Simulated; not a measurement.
# Cu2Al2Br8, r2SCAN: a self-consistent calculation at fixed positions

Program: an electronic-structure code (development build), plane waves with its own PAW datasets. The cell matches entry 4322712 of the Crystallography Open Database, at 1.008 times its volume per atom.

## Input

Lengths are in Å, energies in eV and positions fractional. Keys for the starting density, mixing and convergence are left out.

```yaml
crystal:
  lattice:
    - [5.747182, 0.0, 0.0]
    - [0.0, 5.747182, 0.0]
    - [0.0, 0.0, 10.632502]
  atoms:
    - { symbol: Cu, position: [0.5, 0.5, 0.5] }
    - { symbol: Cu, position: [0.5, 0.5, 0.0] }
    - { symbol: Al, position: [0.5, 0.0, 0.25] }
    - { symbol: Al, position: [0.0, 0.5, 0.75] }
    - { symbol: Br, position: [0.74091, 0.22883, 0.37257] }
    - { symbol: Br, position: [0.22883, 0.25909, 0.62743] }
    - { symbol: Br, position: [0.25909, 0.77117, 0.37257] }
    - { symbol: Br, position: [0.77117, 0.74091, 0.62743] }
    - { symbol: Br, position: [0.74091, 0.77117, 0.12743] }
    - { symbol: Br, position: [0.22883, 0.74091, 0.87257] }
    - { symbol: Br, position: [0.25909, 0.22883, 0.12743] }
    - { symbol: Br, position: [0.77117, 0.25909, 0.87257] }
kpoints:
  mp_grid: { grid: [3, 3, 2], shift: [0.0, 0.0, 0.5] }
magnetization:
  spin_polarized: false
scf:
  occupations: { method: fermi_dirac }
  lower_state_search: "off"
hamiltonian:
  pseudopotentials: { kind: paw }
  xc: r2scan
basis:
  ecutwfc: 500
```

## Result

- Free energy: -36698.0194 eV per cell, -3058.1683 eV per atom (its zero depends on the PAW datasets)
- Energy extrapolated to zero smearing: -36698.0194 eV per cell
- Valence electrons: 100
- k-points at the start of the run: 3
- Spin: not polarised

Electrons near each atom are the smooth valence density's integral over a sphere (radii in Å: Cu 1.40, Al 1.40, Br 1.40). The spheres may overlap, only waves up to 11 Å⁻¹ are summed, and the values aren't ionic charges.

| Atom | Electrons |
|---|---|
| Cu 1 | 18.39 |
| Cu 2 | 18.39 |
| Al 3 | 2.39 |
| Al 4 | 2.39 |
| Br 5 | 6.18 |
| Br 6 | 6.18 |
| Br 7 | 6.18 |
| Br 8 | 6.18 |
| Br 9 | 6.18 |
| Br 10 | 6.18 |
| Br 11 | 6.18 |
| Br 12 | 6.18 |

Long-wave Fourier components of the smooth valence density, as its integral over the cell times exp(-iG·r), in electrons:

| h k l | d, Å | Re | Im |
|---|---|---|---|
| 0 1 0 | 5.747 | -33.3 | 0.00 |
| 1 0 0 | 5.747 | -33.3 | 0.00 |
| 0 0 2 | 5.316 | 29.9 | 0.00 |
| 0 1 1 | 5.056 | 0.00 | -5.75 |
| 0 1 -1 | 5.056 | 0.00 | 5.75 |
| 1 0 1 | 5.056 | 0.00 | 5.75 |
| 1 0 -1 | 5.056 | 0.00 | -5.75 |
| 1 1 0 | 4.064 | 30.2 | 0.00 |
| 1 -1 0 | 4.064 | 30.2 | 0.00 |
| 0 1 2 | 3.903 | -32.0 | 0.00 |
| 0 1 -2 | 3.903 | -32.0 | 0.00 |
| 1 0 2 | 3.903 | -32.0 | 0.00 |
| 1 0 -2 | 3.903 | -32.0 | 0.00 |
| 1 1 2 | 3.229 | 31.3 | 25.7 |

This state isn't known to be the ground state.
